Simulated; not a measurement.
# Li2Be2B2O6Zn2Te2, PBE: a self-consistent calculation at fixed positions

Program: an electronic-structure code (development build), plane waves with its own PAW datasets. The cell is a stack of two films. It was generated, and needn't be a real material.

## Input

Lengths are in Å, energies in eV and positions fractional. Keys for the starting density, mixing and convergence are left out.

```yaml
crystal:
  lattice:
    - [7.681823, 0.146478, 0.048404]
    - [0.002952, 4.399297, -0.021683]
    - [0.048843, -0.034046, 7.346046]
  atoms:
    - { symbol: Li, position: [0.90149, 0.150829, 0.318929] }
    - { symbol: Li, position: [0.521927, 0.485954, 0.394478] }
    - { symbol: Be, position: [0.246785, 0.144639, 0.125534] }
    - { symbol: Be, position: [0.545987, 0.989452, 0.14072] }
    - { symbol: B, position: [0.092649, 0.640018, 0.219926] }
    - { symbol: B, position: [0.703956, 0.496167, 0.04507] }
    - { symbol: O, position: [0.074816, 0.921764, 0.170378] }
    - { symbol: O, position: [0.724412, 0.21111, 0.095453] }
    - { symbol: O, position: [0.185256, 0.460028, 0.100743] }
    - { symbol: O, position: [0.613311, 0.671879, 0.161773] }
    - { symbol: O, position: [0.410759, 0.10423, 0.314577] }
    - { symbol: O, position: [0.0164, 0.534139, 0.396125] }
    - { symbol: Zn, position: [0.334064, 0.166194, 0.557175] }
    - { symbol: Zn, position: [0.834132, 0.166229, 0.876982] }
    - { symbol: Te, position: [0.720688, 0.163716, 0.560221] }
    - { symbol: Te, position: [0.22124, 0.164469, 0.878363] }
kpoints:
  mp_grid: { grid: [3, 4, 3], shift: [0.5, 0.0, 0.5] }
magnetization:
  spin_polarized: false
scf:
  occupations: { method: fermi_dirac }
  lower_state_search: "off"
hamiltonian:
  pseudopotentials: { kind: paw }
  xc: pbe
basis:
  ecutwfc: 420
```

## Result

- Free energy: -24909.8214 eV per cell, -1556.8638 eV per atom (its zero depends on the PAW datasets)
- Energy extrapolated to zero smearing: -24909.7362 eV per cell
- Valence electrons: 108
- k-points at the start of the run: 19
- Spin: not polarised

Electrons near each atom are the smooth valence density's integral over a sphere (radii in Å: Li 1.40, Be 1.31, B 1.15, O 0.95, Zn 1.40, Te 1.40). The spheres may overlap, only waves up to 11 Å⁻¹ are summed, and the values aren't ionic charges.

| Atom | Electrons |
|---|---|
| Li 1 | 3.52 |
| Li 2 | 3.22 |
| Be 3 | 4.75 |
| Be 4 | 3.71 |
| B 5 | 5.33 |
| B 6 | 4.82 |
| O 7 | 5.98 |
| O 8 | 6.00 |
| O 9 | 6.04 |
| O 10 | 5.98 |
| O 11 | 5.71 |
| O 12 | 5.65 |
| Zn 13 | 11.35 |
| Zn 14 | 11.66 |
| Te 15 | 14.22 |
| Te 16 | 14.41 |

Long-wave Fourier components of the smooth valence density, as its integral over the cell times exp(-iG·r), in electrons:

| h k l | d, Å | Re | Im |
|---|---|---|---|
| 1 0 0 | 7.681 | 2.59 | -0.21 |
| 0 0 1 | 7.345 | 4.46 | -7.92 |
| 1 0 1 | 5.344 | 10.4 | -2.90 |
| 1 0 -1 | 5.274 | 12.2 | -4.52 |
| 0 1 0 | 4.398 | 17.3 | -40.6 |
| 1 1 0 | 3.850 | -1.54 | 2.23 |
| 2 0 0 | 3.841 | -25.8 | -4.13 |
| 0 1 -1 | 3.790 | -19.8 | -7.91 |
| 1 -1 0 | 3.785 | -4.08 | -3.16 |
| 0 1 1 | 3.757 | 16.1 | 14.5 |
| 0 0 2 | 3.673 | 10.5 | -2.44 |
| 2 0 1 | 3.422 | -21.3 | -32.1 |
| 1 1 -1 | 3.413 | 4.70 | -13.4 |
| 1 1 1 | 3.407 | 10.9 | -10.1 |

This state isn't known to be the ground state.
